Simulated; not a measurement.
# La3Sn7, r2SCAN: a self-consistent calculation at fixed positions

Program: an electronic-structure code (development build), plane waves with its own PAW datasets. The cell is strained, with displaced atoms. It was generated, and needn't be a real material.

## Input

Lengths are in Å, energies in eV and positions fractional. Keys for the starting density, mixing and convergence are left out.

```yaml
crystal:
  lattice:
    - [4.683492, -0.007172, 0.04611]
    - [2.362198, -13.817125, 0.232201]
    - [-0.047004, 0.074762, -4.623658]
  atoms:
    - { symbol: La, position: [0.972993, 0.009135, 0.934558] }
    - { symbol: La, position: [0.182376, 0.641267, 0.045263] }
    - { symbol: La, position: [0.810528, 0.350153, 0.040861] }
    - { symbol: Sn, position: [0.481334, 0.975925, 0.560224] }
    - { symbol: Sn, position: [0.364296, 0.193734, 0.907472] }
    - { symbol: Sn, position: [0.592974, 0.78651, 0.910396] }
    - { symbol: Sn, position: [0.124313, 0.803789, 0.576094] }
    - { symbol: Sn, position: [0.922262, 0.201979, 0.586524] }
    - { symbol: Sn, position: [0.229351, 0.43772, 0.49224] }
    - { symbol: Sn, position: [0.745616, 0.567056, 0.552955] }
kpoints:
  mp_grid: { grid: [4, 2, 4], shift: [0.0, 0.5, 0.0] }
magnetization:
  spin_polarized: false
scf:
  occupations: { method: fermi_dirac }
  lower_state_search: "off"
hamiltonian:
  pseudopotentials: { kind: paw }
  xc: r2scan
basis:
  ecutwfc: 500
```

## Result

- Free energy: -61067.6371 eV per cell, -6106.7637 eV per atom (its zero depends on the PAW datasets)
- Energy extrapolated to zero smearing: -61067.5639 eV per cell
- Valence electrons: 131
- k-points at the start of the run: 16
- Spin: not polarised

Electrons near each atom are the smooth valence density's integral over a sphere (radii in Å: La 1.40, Sn 1.40). The spheres may overlap, only waves up to 11 Å⁻¹ are summed, and the values aren't ionic charges.

| Atom | Electrons |
|---|---|
| La 1 | 8.27 |
| La 2 | 8.22 |
| La 3 | 8.24 |
| Sn 4 | 12.30 |
| Sn 5 | 12.39 |
| Sn 6 | 12.34 |
| Sn 7 | 12.38 |
| Sn 8 | 12.48 |
| Sn 9 | 12.30 |
| Sn 10 | 12.31 |

Long-wave Fourier components of the smooth valence density, as the integral over the cell of the density times exp(-iG·r), in electrons:

| h k l | d, Å | Re | Im |
|---|---|---|---|
| 0 1 0 | 13.808 | 2.51 | 1.79 |
| 0 2 0 | 6.904 | -7.34 | 0.05 |
| 0 0 1 | 4.621 | -12.5 | 28.4 |
| 1 1 0 | 4.619 | -7.14 | -8.84 |
| 1 0 0 | 4.615 | 3.51 | -4.63 |
| 0 3 0 | 4.603 | -12.5 | 2.81 |
| 0 1 -1 | 4.424 | 8.11 | -14.5 |
| 0 1 1 | 4.342 | 5.36 | 10.5 |
| 1 2 0 | 4.178 | -0.33 | -1.49 |
| 1 -1 0 | 4.170 | -6.86 | 3.90 |
| 0 2 -1 | 3.897 | -22.6 | 2.35 |
| 0 2 1 | 3.786 | -16.4 | -13.7 |
| 1 3 0 | 3.576 | -14.0 | 4.69 |
| 1 -2 0 | 3.567 | -9.26 | 3.72 |

This state isn't known to be the ground state.
